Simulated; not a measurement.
# Y2Mn2Ga6, LDA with spin-orbit coupling: a self-consistent calculation at fixed positions

Program: an electronic-structure code (development build), plane waves with its own PAW datasets. The cell is a known structure type with other elements put in, at an estimated volume. It was generated, and needn't be a real material.

## Input

Lengths are in Å, energies in eV and positions fractional. Keys for the starting density, mixing and convergence are left out.

```yaml
crystal:
  lattice:
    - [2.081381, 3.605071, 0.0]
    - [-4.162774, 0.0, 0.0]
    - [0.0, 0.0, 13.019455]
  atoms:
    - { symbol: "Y", position: [0.0, 0.0, 0.0] }
    - { symbol: "Y", position: [0.0, 0.0, 0.5] }
    - { symbol: Mn, position: [0.66667, 0.33334, 0.25] }
    - { symbol: Mn, position: [0.33333, 0.66667, 0.75] }
    - { symbol: Ga, position: [0.0, 0.0, 0.25] }
    - { symbol: Ga, position: [0.0, 0.0, 0.75] }
    - { symbol: Ga, position: [0.66667, 0.33334, 0.08707] }
    - { symbol: Ga, position: [0.33333, 0.66667, 0.58707] }
    - { symbol: Ga, position: [0.66667, 0.33334, 0.41293] }
    - { symbol: Ga, position: [0.33334, 0.66667, 0.91293] }
kpoints:
  mp_grid: { grid: [5, 5, 2], shift: [0.0, 0.0, 0.5] }
magnetization:
  noncollinear: true
  spin_orbit: true
scf:
  occupations: { method: fermi_dirac, width: 0.0712 }
hamiltonian:
  pseudopotentials: { kind: paw_fr }
  xc: lda
basis:
  ecutwfc: 420
```

## Result

- Free energy: -37412.5725 eV per cell, -3741.2572 eV per atom (its zero depends on the PAW datasets)
- Energy extrapolated to zero smearing: -37412.4960 eV per cell
- Valence electrons: 130
- k-points at the start of the run: 5
- Spin: spinor wavefunctions, with every site's spin moment under 0.01 μB

Electrons near each atom are the smooth valence density's integral over a sphere (radii in Å: Y 1.40, Mn 1.40, Ga 1.40). The spheres may overlap, only waves up to 11 Å⁻¹ are summed, and the values aren't ionic charges.

| Atom | Electrons |
|---|---|
| Y 1 | 9.28 |
| Y 2 | 9.28 |
| Mn 3 | 15.03 |
| Mn 4 | 15.03 |
| Ga 5 | 12.24 |
| Ga 6 | 12.24 |
| Ga 7 | 12.49 |
| Ga 8 | 12.49 |
| Ga 9 | 12.49 |
| Ga 10 | 12.49 |

Long-wave Fourier components of the smooth valence density, as its integral over the cell times exp(-iG·r), in electrons:

| h k l | d, Å | Re | Im |
|---|---|---|---|
| 0 0 2 | 6.510 | -11.3 | 0.00 |
| 0 1 0 | 3.605 | 0.93 | 0.00 |
| 1 -1 0 | 3.605 | 0.93 | 0.00 |
| 1 0 0 | 3.605 | 0.93 | 0.00 |
| 0 1 1 | 3.474 | -37.2 | 0.00 |
| 0 1 -1 | 3.474 | 37.2 | 0.00 |
| 1 0 1 | 3.474 | 37.2 | 0.00 |
| 1 0 -1 | 3.474 | -37.2 | 0.00 |
| 1 -1 1 | 3.474 | -37.2 | 0.00 |
| 1 -1 -1 | 3.474 | 37.2 | 0.00 |
| 0 0 4 | 3.255 | 30.6 | 0.00 |
| 0 1 2 | 3.154 | -5.41 | 0.00 |
| 0 1 -2 | 3.154 | -5.41 | 0.00 |
| 1 0 2 | 3.154 | -5.41 | 0.00 |

This state isn't known to be the ground state.
